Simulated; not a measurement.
# Ni2Si2Tm, PBE +U: a self-consistent calculation at fixed positions

Program: an electronic-structure code (development build), plane waves with its own PAW datasets. The cell is strained, with displaced atoms. It was generated, and needn't be a real material.

## Input

Lengths are in Å, energies in eV and positions fractional. Keys for the starting density, mixing and convergence are left out.

```yaml
crystal:
  lattice:
    - [0.020538, 3.927907, -0.029388]
    - [3.871955, 0.020538, -0.097434]
    - [2.064691, 2.009947, -5.00796]
  atoms:
    - { symbol: Ni, position: [0.757786, 0.255925, 0.479374], spin: 2.0 }
    - { symbol: Ni, position: [0.260553, 0.753976, 0.506199], spin: -2.0 }
    - { symbol: Si, position: [0.414011, 0.42338, 0.22338], spin: 0.0 }
    - { symbol: Si, position: [0.634261, 0.633656, 0.731386], spin: 0.0 }
    - { symbol: Tm, position: [0.996416, 0.013598, 0.99244], spin: 2.0 }
kpoints:
  mp_grid: { grid: [5, 5, 4], shift: [0.0, 0.0, 0.0] }
magnetization:
  spin_polarized: true
scf:
  occupations: { method: cold, width: 0.2726 }
hamiltonian:
  pseudopotentials: { kind: paw }
  xc: pbe
  hubbard:
    projectors: all-electron-ortho-atomic
    sites:
      - { species: Ni, l: d, u: 6.21, j: 0.95 }
      - { species: Tm, l: f, u: 4.35, j: 0.69 }
basis:
  ecutwfc: 420
```

## Result

- Free energy: -25860.8285 eV per cell, -5172.1657 eV per atom (its zero depends on the PAW datasets)
- Energy extrapolated to zero smearing: -25860.8143 eV per cell
- Valence electrons: 67
- k-points at the start of the run: 51
- Spin: collinear
- Total spin moment of the cell: about 1.8 μB

Electrons near each atom are the smooth valence density's integral over a sphere (radii in Å: Ni 1.38, Si 1.40, Tm 1.40). The spheres may overlap, only waves up to 11 Å⁻¹ are summed, and the values aren't ionic charges. The spin moments are the program's own, from other spheres that don't overlap.

| Atom | Electrons | Spin moment, μB |
|---|---|---|
| Ni 1 | 18.08 | 0.02 |
| Ni 2 | 18.07 | 0.02 |
| Si 3 | 3.65 | 0.00 |
| Si 4 | 3.79 | 0.00 |
| Tm 5 | 20.83 | 1.73 |

Long-wave Fourier components of the smooth valence density, as the integral over the cell of the density times exp(-iG·r), in electrons:

| h k l | d, Å | Re | Im |
|---|---|---|---|
| 0 0 1 | 4.940 | -12.6 | -0.51 |
| 1 0 1 | 3.668 | 17.9 | 1.22 |
| 0 1 1 | 3.663 | 12.8 | -0.61 |
| 1 0 0 | 3.632 | 14.4 | 0.81 |
| 0 1 0 | 3.544 | 14.3 | -0.99 |
| 1 1 1 | 2.770 | -9.77 | 0.58 |
| 1 -1 0 | 2.742 | -9.92 | 2.34 |
| 0 1 2 | 2.570 | 19.2 | 0.47 |
| 1 0 2 | 2.541 | 10.4 | 1.61 |
| 1 0 -1 | 2.506 | 12.6 | -0.34 |
| 0 0 2 | 2.470 | 36.8 | 3.18 |
| 1 1 2 | 2.464 | 37.7 | 0.51 |
| 0 1 -1 | 2.449 | 16.2 | -2.16 |
| 1 -1 -1 | 2.423 | 37.7 | -0.93 |

This state isn't known to be the ground state. An open f shell has many self-consistent states, and a run often ends in a higher one.
